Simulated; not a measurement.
# Ru2Cu2O6, PBE +U: a self-consistent calculation at fixed positions

Program: an electronic-structure code (development build), plane waves with its own PAW datasets. The cell is a known structure type with other elements put in, at an estimated volume. It was generated, and needn't be a real material.

## Input

Lengths are in Å, energies in eV and positions fractional. Keys for the starting density, mixing and convergence are left out.

```yaml
crystal:
  lattice:
    - [0.0, 5.14251091, 0.0]
    - [5.14251091, 0.0, 0.0]
    - [2.57125546, 2.57125546, -3.63952492]
  atoms:
    - { symbol: Ru, position: [0.75, 0.25, 0.5], spin: -2.0 }
    - { symbol: Ru, position: [0.25, 0.75, 0.5], spin: -2.0 }
    - { symbol: Cu, position: [0.0, 0.0, 0.0], spin: 1.0 }
    - { symbol: Cu, position: [0.5, 0.5, 0.0], spin: 1.0 }
    - { symbol: O, position: [0.25, 0.25, 0.5] }
    - { symbol: O, position: [0.75, 0.75, 0.5] }
    - { symbol: O, position: [0.7284, 0.2284, 0.0] }
    - { symbol: O, position: [0.2284, 0.2716, 0.0] }
    - { symbol: O, position: [0.2716, 0.7716, 0.0] }
    - { symbol: O, position: [0.7716, 0.7284, 0.0] }
kpoints:
  mp_grid: { grid: [4, 4, 5], shift: [0.0, 0.0, 0.5] }
magnetization:
  spin_polarized: true
scf:
  occupations: { method: fermi_dirac }
hamiltonian:
  pseudopotentials: { kind: paw }
  xc: pbe
  hubbard:
    projectors: all-electron-ortho-atomic
    sites:
      - { species: Cu, l: d, u_eff: 1.42 }
      - { species: Ru, l: d, u_eff: 2.98 }
basis:
  ecutwfc: 420
```

## Result

- Free energy: -28389.9811 eV per cell, -2838.9981 eV per atom (its zero depends on the PAW datasets)
- Energy extrapolated to zero smearing: -28389.9312 eV per cell
- Valence electrons: 106
- k-points at the start of the run: 27
- Spin: collinear
- Total spin moment of the cell: about -9.8 μB

Electrons near each atom are the smooth valence density's integral over a sphere (radii in Å: Ru 1.40, Cu 1.40, O 0.95). The spheres may overlap, only waves up to 11 Å⁻¹ are summed, and the values aren't ionic charges. The spin moments are the program's own, from other spheres that don't overlap.

| Atom | Electrons | Spin moment, μB |
|---|---|---|
| Ru 1 | 14.33 | -3.43 |
| Ru 2 | 14.33 | -3.43 |
| Cu 3 | 20.86 | -0.05 |
| Cu 4 | 20.86 | -0.05 |
| O 5 | 5.69 | -0.27 |
| O 6 | 5.69 | -0.27 |
| O 7 | 5.68 | -0.28 |
| O 8 | 5.68 | -0.28 |
| O 9 | 5.68 | -0.28 |
| O 10 | 5.68 | -0.28 |

Long-wave Fourier components of the smooth valence density, as its integral over the cell times exp(-iG·r), in electrons:

| h k l | d, Å | Re | Im |
|---|---|---|---|
| 0 0 1 | 3.639 | 19.0 | 0.00 |
| 1 1 1 | 3.636 | 18.6 | 0.00 |
| 1 -1 0 | 3.636 | 18.6 | 0.00 |
| 1 1 2 | 2.572 | 34.6 | 0.00 |
| 1 1 0 | 2.572 | 34.6 | 0.00 |
| 1 -1 1 | 2.572 | 34.6 | 0.00 |
| 1 -1 -1 | 2.572 | 34.6 | 0.00 |
| 0 2 1 | 2.571 | 35.5 | 0.00 |
| 2 0 1 | 2.571 | 35.5 | 0.00 |
| 1 2 1 | 2.193 | 3.62 | 0.00 |
| 1 2 2 | 2.193 | 3.62 | 0.00 |
| 2 1 1 | 2.193 | -3.62 | 0.00 |
| 2 1 2 | 2.193 | -3.62 | 0.00 |
| 1 -2 0 | 2.193 | -3.62 | 0.00 |

This state isn't known to be the ground state.
